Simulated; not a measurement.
# Br2Ni8La2, PBE: a self-consistent calculation at fixed positions

Program: an electronic-structure code (development build), plane waves with its own PAW datasets. The cell is a known structure type with other elements put in, then strained and with its atoms displaced. It was generated, and needn't be a real material.

## Input

Lengths are in Å, energies in eV and positions fractional. Keys for the starting density, mixing and convergence are left out.

```yaml
crystal:
  lattice:
    - [3.009754, 5.167171, -0.007964]
    - [-2.851651, 5.075896, -0.037222]
    - [0.039346, -0.035083, 7.778223]
  atoms:
    - { symbol: Br, position: [0.32668, 0.34186, 0.494904] }
    - { symbol: Br, position: [0.669553, 0.633952, 0.49128] }
    - { symbol: Ni, position: [0.47068, 0.517537, 0.253617] }
    - { symbol: Ni, position: [0.483312, 0.014386, 0.248813] }
    - { symbol: Ni, position: [0.990811, 0.522522, 0.270623] }
    - { symbol: Ni, position: [0.024621, 0.476449, 0.723689] }
    - { symbol: Ni, position: [0.521635, 0.009728, 0.743646] }
    - { symbol: Ni, position: [0.489368, 0.518773, 0.742782] }
    - { symbol: Ni, position: [0.342927, 0.334497, 0.000793] }
    - { symbol: Ni, position: [0.670277, 0.66241, 0.991238] }
    - { symbol: La, position: [0.974283, 0.010154, 0.49002] }
    - { symbol: La, position: [0.011429, 0.980142, 0.006542] }
kpoints:
  mp_grid: { grid: [4, 4, 3], shift: [0.0, 0.0, 0.0] }
magnetization:
  spin_polarized: false
scf:
  occupations: { method: fermi_dirac }
  lower_state_search: "off"
hamiltonian:
  pseudopotentials: { kind: paw }
  xc: pbe
basis:
  ecutwfc: 420
```

## Result

- Free energy: -64782.6149 eV per cell, -5398.5512 eV per atom (its zero depends on the PAW datasets)
- Energy extrapolated to zero smearing: -64782.3758 eV per cell
- Valence electrons: 180
- k-points at the start of the run: 26
- Spin: not polarised

Electrons near each atom are the smooth valence density's integral over a sphere (radii in Å: Br 1.40, Ni 1.38, La 1.40). The spheres may overlap, only waves up to 11 Å⁻¹ are summed, and the values aren't ionic charges.

| Atom | Electrons |
|---|---|
| Br 1 | 6.36 |
| Br 2 | 6.31 |
| Ni 3 | 17.45 |
| Ni 4 | 17.35 |
| Ni 5 | 17.44 |
| Ni 6 | 17.40 |
| Ni 7 | 17.31 |
| Ni 8 | 17.40 |
| Ni 9 | 17.33 |
| Ni 10 | 17.27 |
| La 11 | 8.12 |
| La 12 | 8.03 |

Long-wave Fourier components of the smooth valence density, as its integral over the cell times exp(-iG·r), in electrons:

| h k l | d, Å | Re | Im |
|---|---|---|---|
| 0 0 1 | 7.778 | 15.6 | -0.73 |
| 1 0 0 | 5.155 | -39.0 | -3.82 |
| 1 1 0 | 5.120 | -36.8 | 6.04 |
| 0 1 0 | 5.019 | -40.1 | 0.98 |
| 1 0 1 | 4.306 | -17.8 | -1.74 |
| 1 1 -1 | 4.294 | -7.58 | 0.78 |
| 1 0 -1 | 4.288 | -11.8 | 0.71 |
| 1 1 1 | 4.258 | -6.32 | -0.31 |
| 0 1 -1 | 4.243 | -8.81 | 2.10 |
| 0 1 1 | 4.192 | -2.52 | 0.74 |
| 0 0 2 | 3.889 | -39.9 | -0.70 |
| 1 0 2 | 3.111 | 17.3 | 5.47 |
| 1 1 -2 | 3.111 | 17.8 | -4.07 |
| 1 0 -2 | 3.098 | 22.1 | 4.85 |

This state isn't known to be the ground state.
